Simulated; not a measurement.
# Cu2Rh4S8, PBE: a self-consistent calculation at fixed positions

Program: an electronic-structure code (development build), plane waves with its own PAW datasets. The cell is strained, with displaced atoms. It was generated, and needn't be a real material.

## Input

Lengths are in Å, energies in eV and positions fractional. Keys for the starting density, mixing and convergence are left out.

```yaml
crystal:
  lattice:
    - [0.105796, 4.953208, 4.944299]
    - [5.150048, -0.114794, 5.164889]
    - [5.00265, 5.0264, 0.032603]
  atoms:
    - { symbol: Cu, position: [0.998201, 0.974881, 0.984579] }
    - { symbol: Cu, position: [0.233025, 0.254809, 0.237412] }
    - { symbol: Rh, position: [0.602359, 0.668683, 0.633397] }
    - { symbol: Rh, position: [0.128626, 0.639365, 0.638116] }
    - { symbol: Rh, position: [0.6621, 0.647836, 0.061504] }
    - { symbol: Rh, position: [0.588826, 0.107948, 0.650065] }
    - { symbol: S, position: [0.422444, 0.373215, 0.369787] }
    - { symbol: S, position: [0.380736, 0.901738, 0.910039] }
    - { symbol: S, position: [0.355328, 0.406679, 0.868533] }
    - { symbol: S, position: [0.873168, 0.348357, 0.882641] }
    - { symbol: S, position: [0.877273, 0.398115, 0.35545] }
    - { symbol: S, position: [0.850113, 0.891883, 0.875715] }
    - { symbol: S, position: [0.384751, 0.863297, 0.358672] }
    - { symbol: S, position: [0.86464, 0.881968, 0.396732] }
kpoints:
  mp_grid: { grid: [3, 3, 3], shift: [0.0, 0.0, 0.5] }
magnetization:
  spin_polarized: false
scf:
  occupations: { method: fermi_dirac }
  lower_state_search: "off"
hamiltonian:
  pseudopotentials: { kind: paw }
  xc: pbe
basis:
  ecutwfc: 420
```

## Result

- Free energy: -46080.1124 eV per cell, -3291.4366 eV per atom (its zero depends on the PAW datasets)
- Energy extrapolated to zero smearing: -46079.9654 eV per cell
- Valence electrons: 154
- k-points at the start of the run: 14
- Spin: not polarised

Electrons near each atom are the smooth valence density's integral over a sphere (radii in Å: Cu 1.40, Rh 1.40, S 1.32). The spheres may overlap, only waves up to 11 Å⁻¹ are summed, and the values aren't ionic charges.

| Atom | Electrons |
|---|---|
| Cu 1 | 19.07 |
| Cu 2 | 18.99 |
| Rh 3 | 16.03 |
| Rh 4 | 16.15 |
| Rh 5 | 16.41 |
| Rh 6 | 16.46 |
| S 7 | 5.24 |
| S 8 | 5.68 |
| S 9 | 5.41 |
| S 10 | 5.22 |
| S 11 | 5.35 |
| S 12 | 5.75 |
| S 13 | 5.25 |
| S 14 | 5.32 |

Long-wave Fourier components of the smooth valence density, as its integral over the cell times exp(-iG·r), in electrons:

| h k l | d, Å | Re | Im |
|---|---|---|---|
| 0 1 0 | 6.001 | 2.86 | 12.0 |
| 1 1 1 | 5.822 | -7.52 | -2.87 |
| 0 0 1 | 5.771 | 5.39 | 11.7 |
| 1 0 0 | 5.660 | -3.96 | 3.16 |
| 1 0 1 | 5.045 | 1.86 | -1.48 |
| 1 1 0 | 5.031 | -9.84 | 1.83 |
| 0 1 1 | 5.019 | -8.53 | 3.76 |
| 1 2 1 | 3.646 | 30.5 | 0.99 |
| 0 1 -1 | 3.630 | 33.1 | -1.77 |
| 1 -1 0 | 3.570 | 29.5 | 2.82 |
| 1 1 2 | 3.546 | 29.9 | 4.68 |
| 2 1 1 | 3.498 | 29.5 | 17.0 |
| 1 0 -1 | 3.467 | 31.8 | 10.3 |
| 1 2 0 | 3.111 | 26.9 | 29.2 |

This state isn't known to be the ground state.
